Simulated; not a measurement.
# Cu2F4, PBE +U: a self-consistent calculation at fixed positions

Program: an electronic-structure code (development build), plane waves with its own PAW datasets. The cell is a known structure type with other elements put in, at an estimated volume. It was generated, and needn't be a real material.

## Input

Lengths are in Å, energies in eV and positions fractional. Keys for the starting density, mixing and convergence are left out.

```yaml
crystal:
  lattice:
    - [4.71420867, 0.0, 0.0]
    - [0.0, 4.71420867, 0.0]
    - [0.0, 0.0, 3.09889297]
  atoms:
    - { symbol: Cu, position: [0.0, 0.0, 0.0], spin: 1.0 }
    - { symbol: Cu, position: [0.5, 0.5, 0.5], spin: 1.0 }
    - { symbol: F, position: [0.304, 0.304, 0.0] }
    - { symbol: F, position: [0.696, 0.696, 0.0] }
    - { symbol: F, position: [0.804, 0.196, 0.5] }
    - { symbol: F, position: [0.196, 0.804, 0.5] }
kpoints:
  mp_grid: { grid: [4, 4, 6], shift: [0.0, 0.0, 0.5] }
magnetization:
  spin_polarized: true
scf:
  occupations: { method: fermi_dirac, width: 0.0241 }
hamiltonian:
  pseudopotentials: { kind: paw }
  xc: pbe
  hubbard:
    projectors: all-electron-ortho-atomic
    sites: [{ species: Cu, l: d, u_eff: 5.9 }]
basis:
  ecutwfc: 420
```

## Result

- Free energy: -16479.7124 eV per cell, -2746.6187 eV per atom (its zero depends on the PAW datasets)
- Energy extrapolated to zero smearing: -16479.7124 eV per cell
- Valence electrons: 66
- k-points at the start of the run: 48 (the crystal's symmetry wasn't imposed)
- Spin: collinear
- Total spin moment of the cell: about 0.0 μB

Electrons near each atom are the smooth valence density's integral over a sphere (radii in Å: Cu 1.40, F 0.96). The spheres may overlap, only waves up to 11 Å⁻¹ are summed, and the values aren't ionic charges. The spin moments are the program's own, from other spheres that don't overlap.

| Atom | Electrons | Spin moment, μB |
|---|---|---|
| Cu 1 | 18.65 | -0.82 |
| Cu 2 | 18.65 | 0.82 |
| F 3 | 6.73 | -0.02 |
| F 4 | 6.73 | -0.02 |
| F 5 | 6.73 | 0.02 |
| F 6 | 6.73 | 0.02 |

Long-wave Fourier components of the smooth valence density, as its integral over the cell times exp(-iG·r), in electrons:

| h k l | d, Å | Re | Im |
|---|---|---|---|
| 1 1 0 | 3.333 | 32.4 | 0.00 |
| 1 -1 0 | 3.333 | 32.4 | 0.00 |
| 0 1 1 | 2.590 | 20.1 | 0.00 |
| 0 1 -1 | 2.590 | 20.1 | 0.00 |
| 1 0 1 | 2.590 | 20.1 | 0.00 |
| 1 0 -1 | 2.590 | 20.1 | 0.00 |
| 0 2 0 | 2.357 | 11.0 | 0.00 |
| 2 0 0 | 2.357 | 11.0 | 0.00 |
| 1 1 1 | 2.270 | -16.0 | 0.00 |
| 1 1 -1 | 2.270 | -16.0 | 0.00 |
| 1 -1 1 | 2.270 | 16.0 | 0.00 |
| 1 -1 -1 | 2.270 | 16.0 | 0.00 |
| 1 2 0 | 2.108 | 10.1 | 0.00 |
| 1 -2 0 | 2.108 | -10.1 | 0.00 |

This state isn't known to be the ground state.
